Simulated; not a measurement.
# CrRb2F6, r2SCAN: a self-consistent calculation at fixed positions

Program: an electronic-structure code (development build), plane waves with its own PAW datasets. The cell is a known structure type with other elements put in, at an estimated volume. It was generated, and needn't be a real material.

## Input

Lengths are in Å, energies in eV and positions fractional. Keys for the starting density, mixing and convergence are left out.

```yaml
crystal:
  lattice:
    - [0.0, 4.25086841, 4.25086841]
    - [4.25086841, 0.0, 4.25086841]
    - [4.25086841, 4.25086841, 0.0]
  atoms:
    - { symbol: Cr, position: [0.0, 0.0, 0.0], spin: 2.0 }
    - { symbol: Rb, position: [0.25, 0.25, 0.25] }
    - { symbol: Rb, position: [0.75, 0.75, 0.75] }
    - { symbol: F, position: [0.783016475, 0.216983525, 0.216983525] }
    - { symbol: F, position: [0.216983525, 0.783016475, 0.783016475] }
    - { symbol: F, position: [0.216983525, 0.783016475, 0.216983525] }
    - { symbol: F, position: [0.783016475, 0.216983525, 0.783016475] }
    - { symbol: F, position: [0.216983525, 0.216983525, 0.783016475] }
    - { symbol: F, position: [0.783016475, 0.783016475, 0.216983525] }
kpoints:
  mp_grid: { grid: [4, 4, 4], shift: [0.0, 0.0, 0.0] }
magnetization:
  spin_polarized: true
scf:
  occupations: { method: fermi_dirac, width: 0.0367 }
hamiltonian:
  pseudopotentials: { kind: paw }
  xc: r2scan
basis:
  ecutwfc: 500
```

## Result

- Free energy: -14807.0419 eV per cell, -1645.2269 eV per atom (its zero depends on the PAW datasets)
- Energy extrapolated to zero smearing: -14807.0419 eV per cell
- Valence electrons: 74
- k-points at the start of the run: 36 (the crystal's symmetry wasn't imposed)
- Spin: collinear
- Total spin moment of the cell: about 2.0 μB

Electrons near each atom are the smooth valence density's integral over a sphere (radii in Å: Cr 1.40, Rb 1.40, F 0.96). The spheres may overlap, only waves up to 11 Å⁻¹ are summed, and the values aren't ionic charges. The spin moments are the program's own, from other spheres that don't overlap.

| Atom | Electrons | Spin moment, μB |
|---|---|---|
| Cr 1 | 14.99 | 1.63 |
| Rb 2 | 7.46 | 0.00 |
| Rb 3 | 7.46 | 0.00 |
| F 4 | 6.73 | 0.01 |
| F 5 | 6.73 | 0.01 |
| F 6 | 6.73 | 0.01 |
| F 7 | 6.73 | 0.01 |
| F 8 | 6.73 | 0.01 |
| F 9 | 6.73 | 0.01 |

Long-wave Fourier components of the smooth valence density, as its integral over the cell times exp(-iG·r), in electrons:

| h k l | d, Å | Re | Im |
|---|---|---|---|
| 0 0 1 | 4.909 | 19.4 | 0.00 |
| 0 1 0 | 4.909 | 19.4 | 0.00 |
| 1 0 0 | 4.909 | 19.4 | 0.00 |
| 1 1 1 | 4.909 | 19.4 | 0.00 |
| 0 1 1 | 4.251 | 12.8 | 0.00 |
| 1 0 1 | 4.251 | 12.8 | 0.00 |
| 1 1 0 | 4.251 | 12.8 | 0.00 |
| 0 1 -1 | 3.006 | 8.37 | 0.00 |
| 1 0 -1 | 3.006 | 8.37 | 0.00 |
| 1 1 2 | 3.006 | 8.37 | 0.00 |
| 1 2 1 | 3.006 | 8.30 | 0.00 |
| 1 -1 0 | 3.006 | 8.30 | 0.00 |
| 2 1 1 | 3.006 | 8.30 | 0.00 |
| 0 1 2 | 2.563 | 6.47 | 0.00 |

This state isn't known to be the ground state.
